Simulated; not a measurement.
# Si2DyAu2, PBE +U: a self-consistent calculation at fixed positions

Program: an electronic-structure code (development build), plane waves with its own PAW datasets. The cell matches entry 1510391 of the Crystallography Open Database, at 1.026 times its volume per atom.

## Input

Lengths are in Å, energies in eV and positions fractional. Keys for the starting density, mixing and convergence are left out.

```yaml
crystal:
  lattice:
    - [0.0, 4.254371, 0.0]
    - [4.254371, 0.0, 0.0]
    - [2.127185, 2.127185, -5.118761]
  atoms:
    - { symbol: Si, position: [0.39, 0.39, 0.22] }
    - { symbol: Si, position: [0.61, 0.61, 0.78] }
    - { symbol: Dy, position: [0.0, 0.0, 0.0] }
    - { symbol: Au, position: [0.75, 0.25, 0.5] }
    - { symbol: Au, position: [0.25, 0.75, 0.5] }
kpoints:
  mp_grid: { grid: [5, 5, 4], shift: [0.5, 0.5, 0.5] }
magnetization:
  spin_polarized: false
scf:
  occupations: { method: fermi_dirac }
hamiltonian:
  pseudopotentials: { kind: paw }
  xc: pbe
  hubbard:
    projectors: all-electron-ortho-atomic
    sites: [{ species: Dy, l: f, u_eff: 6.66 }]
basis:
  ecutwfc: 420
```

## Result

- Free energy: -38172.9668 eV per cell, -7634.5934 eV per atom (its zero depends on the PAW datasets)
- Energy extrapolated to zero smearing: -38172.9442 eV per cell
- Valence electrons: 66
- k-points at the start of the run: 30
- Spin: not polarised

Electrons near each atom are the smooth valence density's integral over a sphere (radii in Å: Si 1.40, Dy 1.40, Au 1.40). The spheres may overlap, only waves up to 11 Å⁻¹ are summed, and the values aren't ionic charges.

| Atom | Electrons |
|---|---|
| Si 1 | 3.62 |
| Si 2 | 3.62 |
| Dy 3 | 17.97 |
| Au 4 | 18.02 |
| Au 5 | 18.02 |

Eigenvalues of the Hubbard occupation matrices (for one spin):

- Dy 3 4f: 0.00 0.00 0.98 0.98 0.98 0.99 1.00

Long-wave Fourier components of the smooth valence density, as its integral over the cell times exp(-iG·r), in electrons:

| h k l | d, Å | Re | Im |
|---|---|---|---|
| 0 0 1 | 5.119 | -14.1 | 0.00 |
| 1 0 1 | 3.929 | 12.0 | 0.00 |
| 0 1 0 | 3.929 | 12.0 | 0.00 |
| 0 1 1 | 3.929 | 12.0 | 0.00 |
| 1 0 0 | 3.929 | 12.0 | 0.00 |
| 1 1 1 | 3.008 | -8.55 | 0.00 |
| 1 -1 0 | 3.008 | -8.54 | 0.00 |
| 0 1 2 | 2.662 | 12.3 | 0.00 |
| 0 1 -1 | 2.662 | 12.3 | 0.00 |
| 1 0 2 | 2.662 | 12.3 | 0.00 |
| 1 0 -1 | 2.662 | 12.3 | 0.00 |
| 1 1 2 | 2.594 | 31.9 | 0.00 |
| 1 1 0 | 2.594 | 31.9 | 0.00 |
| 1 -1 1 | 2.594 | 31.9 | 0.00 |

This state isn't known to be the ground state.
